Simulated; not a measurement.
# Bi2Ni2Gd6, r2SCAN: a self-consistent calculation at fixed positions

Program: an electronic-structure code (development build), plane waves with its own PAW datasets. The cell is a known structure type with other elements put in, at an estimated volume. It was generated, and needn't be a real material.

## Input

Lengths are in Å, energies in eV and positions fractional. Keys for the starting density, mixing and convergence are left out.

```yaml
crystal:
  lattice:
    - [3.4775675, 6.02332363, 0.0]
    - [-3.4775675, 6.02332363, 0.0]
    - [-3.4775675, 2.0077699, 5.76890042]
  atoms:
    - { symbol: Bi, position: [0.0, 0.0, 0.0] }
    - { symbol: Bi, position: [0.5, 0.0, 0.5] }
    - { symbol: Ni, position: [0.22084, 0.55832, 0.66252] }
    - { symbol: Ni, position: [0.72084, 0.55832, 0.16252] }
    - { symbol: Gd, position: [0.40019, 0.66452, 0.85837] }
    - { symbol: Gd, position: [0.93529, 0.54182, 0.85837] }
    - { symbol: Gd, position: [0.52289, 0.07692, 0.85837] }
    - { symbol: Gd, position: [0.43529, 0.66452, 0.35837] }
    - { symbol: Gd, position: [0.02289, 0.54182, 0.35837] }
    - { symbol: Gd, position: [0.90019, 0.07692, 0.35837] }
kpoints:
  mp_grid: { grid: [3, 4, 3], shift: [0.5, 0.5, 0.5] }
magnetization:
  spin_polarized: false
scf:
  occupations: { method: fermi_dirac, width: 0.0159 }
  lower_state_search: standard
hamiltonian:
  pseudopotentials: { kind: paw }
  xc: r2scan
basis:
  ecutwfc: 500
```

## Result

- Free energy: -92542.3945 eV per cell, -9254.2394 eV per atom (its zero depends on the PAW datasets)
- Energy extrapolated to zero smearing: -92542.3906 eV per cell
- Valence electrons: 174
- k-points at the start of the run: 18
- Spin: not polarised

Electrons near each atom are the smooth valence density's integral over a sphere (radii in Å: Bi 1.40, Ni 1.38, Gd 1.40). The spheres may overlap, only waves up to 11 Å⁻¹ are summed, and the values aren't ionic charges.

| Atom | Electrons |
|---|---|
| Bi 1 | 13.25 |
| Bi 2 | 13.25 |
| Ni 3 | 18.30 |
| Ni 4 | 18.30 |
| Gd 5 | 16.16 |
| Gd 6 | 16.16 |
| Gd 7 | 16.15 |
| Gd 8 | 16.16 |
| Gd 9 | 16.16 |
| Gd 10 | 16.15 |

Long-wave Fourier components of the smooth valence density, as its integral over the cell times exp(-iG·r), in electrons:

| h k l | d, Å | Re | Im |
|---|---|---|---|
| 0 1 0 | 4.944 | -23.9 | 30.5 |
| 1 0 -1 | 4.944 | -23.9 | 30.5 |
| 1 1 1 | 4.944 | -23.9 | -30.5 |
| 0 1 2 | 3.514 | 28.2 | 2.68 |
| 1 0 1 | 3.514 | 28.2 | 2.67 |
| 1 1 -1 | 3.514 | 28.2 | -2.67 |
| 1 -1 -1 | 3.478 | 21.6 | 0.00 |
| 1 2 1 | 3.478 | 21.6 | 0.00 |
| 2 1 0 | 3.478 | 21.6 | 0.00 |
| 1 1 2 | 3.001 | -0.01 | -0.02 |
| 1 2 0 | 2.978 | 23.5 | 19.1 |
| 1 -1 0 | 2.978 | -23.5 | 19.1 |
| 1 -1 -2 | 2.978 | 23.5 | 19.1 |
| 2 1 -1 | 2.978 | -23.5 | -19.1 |

This state isn't known to be the ground state.
